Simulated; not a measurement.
# SnHo, PBE: a self-consistent calculation at fixed positions

Program: an electronic-structure code (development build), plane waves with its own PAW datasets. The cell is a known structure type with other elements put in, then strained and with its atoms displaced. It was generated, and needn't be a real material.

## Input

Lengths are in Å, energies in eV and positions fractional. Keys for the starting density, mixing and convergence are left out.

```yaml
crystal:
  lattice:
    - [3.582376, -0.005412, -0.012869]
    - [-0.005412, 3.616334, -0.000599]
    - [-0.012869, -0.000599, 3.595972]
  atoms:
    - { symbol: Sn, position: [0.63201, 0.557554, 0.459767] }
    - { symbol: Ho, position: [0.963244, 0.035684, 0.927693] }
kpoints:
  mp_grid: { grid: [5, 5, 5], shift: [0.5, 0.5, 0.5] }
magnetization:
  spin_polarized: false
scf:
  occupations: { method: fermi_dirac }
  lower_state_search: "off"
hamiltonian:
  pseudopotentials: { kind: paw }
  xc: pbe
basis:
  ecutwfc: 420
```

## Result

- Free energy: -17341.3596 eV per cell, -8670.6798 eV per atom (its zero depends on the PAW datasets)
- Energy extrapolated to zero smearing: -17341.0478 eV per cell
- Valence electrons: 35
- k-points at the start of the run: 63
- Spin: not polarised

Electrons near each atom are the smooth valence density's integral over a sphere (radii in Å: Sn 1.40, Ho 1.40). The spheres may overlap, only waves up to 11 Å⁻¹ are summed, and the values aren't ionic charges.

| Atom | Electrons |
|---|---|
| Sn 1 | 12.52 |
| Ho 2 | 19.22 |

Long-wave Fourier components of the smooth valence density, as its integral over the cell times exp(-iG·r), in electrons:

| h k l | d, Å | Re | Im |
|---|---|---|---|
| 0 1 0 | 3.616 | 6.00 | -0.02 |
| 0 0 1 | 3.596 | 4.50 | 4.33 |
| 1 0 0 | 3.582 | 8.42 | 10.5 |
| 0 1 -1 | 2.550 | 15.0 | -11.5 |
| 0 1 1 | 2.549 | 18.5 | 1.97 |
| 1 -1 0 | 2.549 | 17.0 | 2.15 |
| 1 0 -1 | 2.547 | 15.0 | -8.80 |
| 1 1 0 | 2.541 | 14.5 | -6.35 |
| 1 0 1 | 2.529 | 15.0 | 3.79 |
| 1 -1 -1 | 2.084 | 5.85 | 3.59 |
| 1 1 -1 | 2.080 | 8.26 | 1.07 |
| 1 -1 1 | 2.075 | 0.81 | 8.96 |
| 1 1 1 | 2.070 | 5.68 | 8.73 |
| 0 2 0 | 1.808 | 10.8 | -6.53 |

This state isn't known to be the ground state.
